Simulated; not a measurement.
# Pd2S2, PBE +U: a self-consistent calculation at fixed positions

Program: an electronic-structure code (development build), plane waves with its own PAW datasets. The cell is a known structure type with other elements put in, at an estimated volume. It was generated, and needn't be a real material.

## Input

Lengths are in Å, energies in eV and positions fractional. Keys for the starting density, mixing and convergence are left out.

```yaml
crystal:
  lattice:
    - [2.60091607, 2.60091607, 0.0]
    - [-2.60091607, 2.60091607, 0.0]
    - [0.0, 0.0, 5.20183213]
  atoms:
    - { symbol: Pd, position: [0.0, 0.0, 0.0], spin: 2.0 }
    - { symbol: Pd, position: [0.5, 0.5, 0.5], spin: 2.0 }
    - { symbol: S, position: [0.0, 0.0, 0.5] }
    - { symbol: S, position: [0.5, 0.5, 0.0] }
kpoints:
  mp_grid: { grid: [5, 5, 4], shift: [0.0, 0.0, 0.0] }
magnetization:
  spin_polarized: true
scf:
  occupations: { method: fermi_dirac }
hamiltonian:
  pseudopotentials: { kind: paw }
  xc: pbe
  hubbard:
    projectors: all-electron-ortho-atomic
    sites: [{ species: Pd, l: d, u_eff: 2.63 }]
basis:
  ecutwfc: 420
```

## Result

- Free energy: -15748.3343 eV per cell, -3937.0836 eV per atom (its zero depends on the PAW datasets)
- Energy extrapolated to zero smearing: -15748.2736 eV per cell
- Valence electrons: 48
- k-points at the start of the run: 18
- Spin: collinear, with every site's spin moment under 0.01 μB

Electrons near each atom are the smooth valence density's integral over a sphere (radii in Å: Pd 1.40, S 1.32). The spheres may overlap, only waves up to 11 Å⁻¹ are summed, and the values aren't ionic charges.

| Atom | Electrons |
|---|---|
| Pd 1 | 17.18 |
| Pd 2 | 17.18 |
| S 3 | 5.20 |
| S 4 | 5.20 |

Long-wave Fourier components of the smooth valence density, as its integral over the cell times exp(-iG·r), in electrons:

| h k l | d, Å | Re | Im |
|---|---|---|---|
| 0 1 1 | 3.003 | 18.2 | 0.00 |
| 0 1 -1 | 3.003 | 18.2 | 0.00 |
| 1 0 1 | 3.003 | 18.2 | 0.00 |
| 1 0 -1 | 3.003 | 18.2 | 0.00 |
| 1 1 0 | 2.601 | 24.3 | 0.00 |
| 1 -1 0 | 2.601 | 24.3 | 0.00 |
| 0 0 2 | 2.601 | 24.3 | 0.00 |
| 0 2 0 | 1.839 | 14.0 | 0.00 |
| 2 0 0 | 1.839 | 14.0 | 0.00 |
| 1 1 2 | 1.839 | 14.0 | 0.00 |
| 1 1 -2 | 1.839 | 14.0 | 0.00 |
| 1 -1 2 | 1.839 | 14.0 | 0.00 |
| 1 -1 -2 | 1.839 | 14.0 | 0.00 |
| 1 2 1 | 1.568 | 9.28 | 0.00 |

This state isn't known to be the ground state.
